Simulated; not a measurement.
# Mo4Hg4Cl11, a composed functional: a self-consistent calculation at fixed positions

Program: an electronic-structure code (development build), plane waves with its own PAW datasets. The cell is a crystal's, with a point defect. It was generated, and needn't be a real material.

## Input

Lengths are in Å, energies in eV and positions fractional. Keys for the starting density, mixing and convergence are left out.

```yaml
crystal:
  lattice:
    - [5.138564, -0.058915, -5.048965]
    - [-0.112259, 9.836439, 0.00557]
    - [5.319148, -0.053344, 5.229549]
  atoms:
    - { symbol: Mo, position: [0.998387, 0.004242, 0.002257] }
    - { symbol: Mo, position: [0.997126, 0.505314, 0.977337] }
    - { symbol: Mo, position: [0.526276, 0.996636, 0.466323] }
    - { symbol: Mo, position: [0.497469, 0.488012, 0.515331] }
    - { symbol: Hg, position: [0.005879, 0.250788, 0.515828] }
    - { symbol: Hg, position: [0.003867, 0.749979, 0.514596] }
    - { symbol: Hg, position: [0.483388, 0.24849, 0.010617] }
    - { symbol: Hg, position: [0.510785, 0.72627, 0.977347] }
    - { symbol: Cl, position: [0.249299, 0.260485, 0.754525] }
    - { symbol: Cl, position: [0.263672, 0.770265, 0.755366] }
    - { symbol: Cl, position: [0.751706, 0.246378, 0.234548] }
    - { symbol: Cl, position: [0.750055, 0.734395, 0.230351] }
    - { symbol: Cl, position: [0.990678, 0.984113, 0.487212] }
    - { symbol: Cl, position: [0.988873, 0.513099, 0.498391] }
    - { symbol: Cl, position: [0.481458, 0.007007, 0.997725] }
    - { symbol: Cl, position: [0.503187, 0.512616, 0.030006] }
    - { symbol: Cl, position: [0.249654, 0.241103, 0.240952] }
    - { symbol: Cl, position: [0.261086, 0.751041, 0.283073] }
    - { symbol: Cl, position: [0.733654, 0.753014, 0.752697] }
kpoints:
  mp_grid: { grid: [3, 2, 3], shift: [0.5, 0.5, 0.0] }
magnetization:
  spin_polarized: false
scf:
  occupations: { method: fermi_dirac }
  lower_state_search: "off"
hamiltonian:
  pseudopotentials: { kind: paw }
  xc: { exchange: slater, correlation: pbe }
basis:
  ecutwfc: 420
```

## Result

- Free energy: -84152.3614 eV per cell, -4429.0717 eV per atom (its zero depends on the PAW datasets)
- Energy extrapolated to zero smearing: -84151.2903 eV per cell
- Valence electrons: 213
- k-points at the start of the run: 9
- Spin: not polarised

Electrons near each atom are the smooth valence density's integral over a sphere (radii in Å: Mo 1.40, Hg 1.40, Cl 1.28). The spheres may overlap, only waves up to 11 Å⁻¹ are summed, and the values aren't ionic charges.

| Atom | Electrons |
|---|---|
| Mo 1 | 11.92 |
| Mo 2 | 11.94 |
| Mo 3 | 11.92 |
| Mo 4 | 11.93 |
| Hg 5 | 18.54 |
| Hg 6 | 18.78 |
| Hg 7 | 18.69 |
| Hg 8 | 18.92 |
| Cl 9 | 6.09 |
| Cl 10 | 6.11 |
| Cl 11 | 6.04 |
| Cl 12 | 6.07 |
| Cl 13 | 6.18 |
| Cl 14 | 6.18 |
| Cl 15 | 6.14 |
| Cl 16 | 6.35 |
| Cl 17 | 6.14 |
| Cl 18 | 6.08 |
| Cl 19 | 6.20 |

Long-wave Fourier components of the smooth valence density, as its integral over the cell times exp(-iG·r), in electrons:

| h k l | d, Å | Re | Im |
|---|---|---|---|
| 0 1 0 | 9.835 | -2.24 | 7.12 |
| 0 0 1 | 7.458 | 0.97 | -2.75 |
| 1 0 0 | 7.202 | -1.16 | -5.60 |
| 0 1 -1 | 5.985 | 7.31 | 2.71 |
| 0 1 1 | 5.901 | -11.0 | -6.18 |
| 1 -1 0 | 5.857 | 11.5 | -0.19 |
| 1 1 0 | 5.766 | -6.72 | -0.04 |
| 1 0 1 | 5.226 | -39.1 | 3.99 |
| 1 0 -1 | 5.137 | -50.5 | -4.65 |
| 0 2 0 | 4.917 | -38.3 | -4.88 |
| 1 -1 1 | 4.657 | 2.17 | 4.03 |
| 1 1 1 | 4.573 | 1.71 | -8.83 |
| 1 -1 -1 | 4.556 | 9.87 | -7.07 |
| 1 1 -1 | 4.550 | -5.70 | 0.65 |

This state isn't known to be the ground state.
